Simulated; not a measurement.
# Br5SnRb2, a composed functional: a self-consistent calculation at fixed positions

Program: an electronic-structure code (development build), plane waves with its own PAW datasets. The cell is a crystal's, with a point defect. It was generated, and needn't be a real material.

## Input

Lengths are in Å, energies in eV and positions fractional. Keys for the starting density, mixing and convergence are left out.

```yaml
crystal:
  lattice:
    - [-0.029634, 5.176647, 5.111957]
    - [5.162186, 0.045716, 5.036607]
    - [5.178498, 5.11761, 0.029403]
  atoms:
    - { symbol: Br, position: [0.724326, 0.250824, 0.251318] }
    - { symbol: Br, position: [0.2445, 0.763416, 0.237102] }
    - { symbol: Br, position: [0.748826, 0.262532, 0.734694] }
    - { symbol: Br, position: [0.269634, 0.272163, 0.731561] }
    - { symbol: Br, position: [0.749596, 0.739238, 0.253313] }
    - { symbol: Sn, position: [0.502259, 0.480401, 0.510266] }
    - { symbol: Rb, position: [0.271759, 0.227704, 0.246521] }
    - { symbol: Rb, position: [0.737059, 0.784581, 0.759329] }
kpoints:
  mp_grid: { grid: [3, 3, 3], shift: [0.0, 0.0, 0.0] }
magnetization:
  spin_polarized: false
scf:
  occupations: { method: fermi_dirac }
  lower_state_search: "off"
hamiltonian:
  pseudopotentials: { kind: paw }
  xc:
    exchange: { pbe: { weight: 1.0, kappa: 0.69, mu: 0.2289 } }
    correlation: pbe
basis:
  ecutwfc: 420
```

## Result

- Free energy: -26507.6866 eV per cell, -3313.4608 eV per atom (its zero depends on the PAW datasets)
- Energy extrapolated to zero smearing: -26507.6519 eV per cell
- Valence electrons: 67
- k-points at the start of the run: 14
- Spin: not polarised

Electrons near each atom are the smooth valence density's integral over a sphere (radii in Å: Br 1.40, Sn 1.40, Rb 1.40). The spheres may overlap, only waves up to 11 Å⁻¹ are summed, and the values aren't ionic charges.

| Atom | Electrons |
|---|---|
| Br 1 | 6.15 |
| Br 2 | 6.10 |
| Br 3 | 6.20 |
| Br 4 | 6.32 |
| Br 5 | 6.13 |
| Sn 6 | 12.62 |
| Rb 7 | 7.44 |
| Rb 8 | 7.45 |

Long-wave Fourier components of the smooth valence density, as its integral over the cell times exp(-iG·r), in electrons:

| h k l | d, Å | Re | Im |
|---|---|---|---|
| 1 0 0 | 5.978 | -14.8 | 5.90 |
| 1 1 1 | 5.933 | -13.5 | -5.96 |
| 0 0 1 | 5.886 | -12.0 | -5.13 |
| 0 1 0 | 5.861 | -10.3 | -6.99 |
| 0 1 1 | 5.185 | 14.3 | 1.65 |
| 1 0 1 | 5.123 | 3.18 | -0.76 |
| 1 1 0 | 5.059 | 3.38 | 3.23 |
| 1 -1 0 | 3.649 | 15.3 | -2.80 |
| 1 1 2 | 3.640 | 15.6 | -2.69 |
| 2 1 1 | 3.637 | 7.88 | 0.74 |
| 1 0 -1 | 3.637 | 15.8 | 0.02 |
| 1 2 1 | 3.605 | 15.2 | 0.02 |
| 0 1 -1 | 3.563 | 7.95 | 3.43 |
| 1 -1 -1 | 3.132 | -5.04 | -2.51 |

This state isn't known to be the ground state.
